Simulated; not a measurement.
# Ho8Pt4, a composed functional: a self-consistent calculation at fixed positions

Program: an electronic-structure code (development build), plane waves with its own PAW datasets. The cell is a known structure type with other elements put in, at an estimated volume. It was generated, and needn't be a real material.

## Input

Lengths are in Å, energies in eV and positions fractional. Keys for the starting density, mixing and convergence are left out.

```yaml
crystal:
  lattice:
    - [7.19467, 0.0, 0.0]
    - [0.0, 4.810419, 0.0]
    - [0.0, 0.0, 8.862214]
  atoms:
    - { symbol: Ho, position: [0.988, 0.25, 0.671] }
    - { symbol: Ho, position: [0.512, 0.75, 0.171] }
    - { symbol: Ho, position: [0.488, 0.25, 0.829] }
    - { symbol: Ho, position: [0.012, 0.75, 0.329] }
    - { symbol: Pt, position: [0.248, 0.25, 0.094] }
    - { symbol: Pt, position: [0.252, 0.75, 0.594] }
    - { symbol: Pt, position: [0.748, 0.25, 0.406] }
    - { symbol: Pt, position: [0.752, 0.75, 0.906] }
    - { symbol: Ho, position: [0.86, 0.25, 0.08] }
    - { symbol: Ho, position: [0.64, 0.75, 0.58] }
    - { symbol: Ho, position: [0.36, 0.25, 0.42] }
    - { symbol: Ho, position: [0.14, 0.75, 0.92] }
kpoints:
  mp_grid: { grid: [3, 4, 2], shift: [0.5, 0.0, 0.0] }
magnetization:
  spin_polarized: false
scf:
  occupations: { method: gaussian, width: 0.0385 }
  lower_state_search: standard
hamiltonian:
  pseudopotentials: { kind: paw }
  xc: { exchange: r2scan, correlation: pbesol }
basis:
  ecutwfc: 500
```

## Result

- Free energy: -140923.7000 eV per cell, -11743.6417 eV per atom (its zero depends on the PAW datasets)
- Energy extrapolated to zero smearing: -140923.6079 eV per cell
- Valence electrons: 240
- k-points at the start of the run: 14 (the crystal's symmetry wasn't imposed)
- Spin: not polarised

Electrons near each atom are the smooth valence density's integral over a sphere (radii in Å: Ho 1.40, Pt 1.40). The spheres may overlap, only waves up to 11 Å⁻¹ are summed, and the values aren't ionic charges.

| Atom | Electrons |
|---|---|
| Ho 1 | 18.86 |
| Ho 2 | 18.86 |
| Ho 3 | 18.86 |
| Ho 4 | 18.86 |
| Pt 5 | 17.06 |
| Pt 6 | 17.06 |
| Pt 7 | 17.06 |
| Pt 8 | 17.06 |
| Ho 9 | 18.98 |
| Ho 10 | 18.98 |
| Ho 11 | 18.98 |
| Ho 12 | 18.98 |

Long-wave Fourier components of the smooth valence density, as its integral over the cell times exp(-iG·r), in electrons:

| h k l | d, Å | Re | Im |
|---|---|---|---|
| 1 0 1 | 5.586 | 6.75 | 0.00 |
| 1 0 -1 | 5.586 | 6.75 | 0.00 |
| 0 0 2 | 4.431 | 21.1 | 0.00 |
| 0 1 1 | 4.228 | -5.18 | 0.00 |
| 0 1 -1 | 4.228 | 5.18 | 0.00 |
| 1 0 2 | 3.773 | -4.27 | 0.00 |
| 1 0 -2 | 3.773 | 4.27 | 0.00 |
| 1 1 1 | 3.645 | -3.62 | 0.00 |
| 1 1 -1 | 3.645 | -3.62 | 0.00 |
| 1 -1 1 | 3.645 | 3.62 | 0.00 |
| 1 -1 -1 | 3.645 | 3.62 | 0.00 |
| 2 0 0 | 3.597 | -2.35 | 0.00 |
| 2 0 1 | 3.333 | 19.1 | 0.00 |
| 2 0 -1 | 3.333 | -19.1 | 0.00 |

This state isn't known to be the ground state.
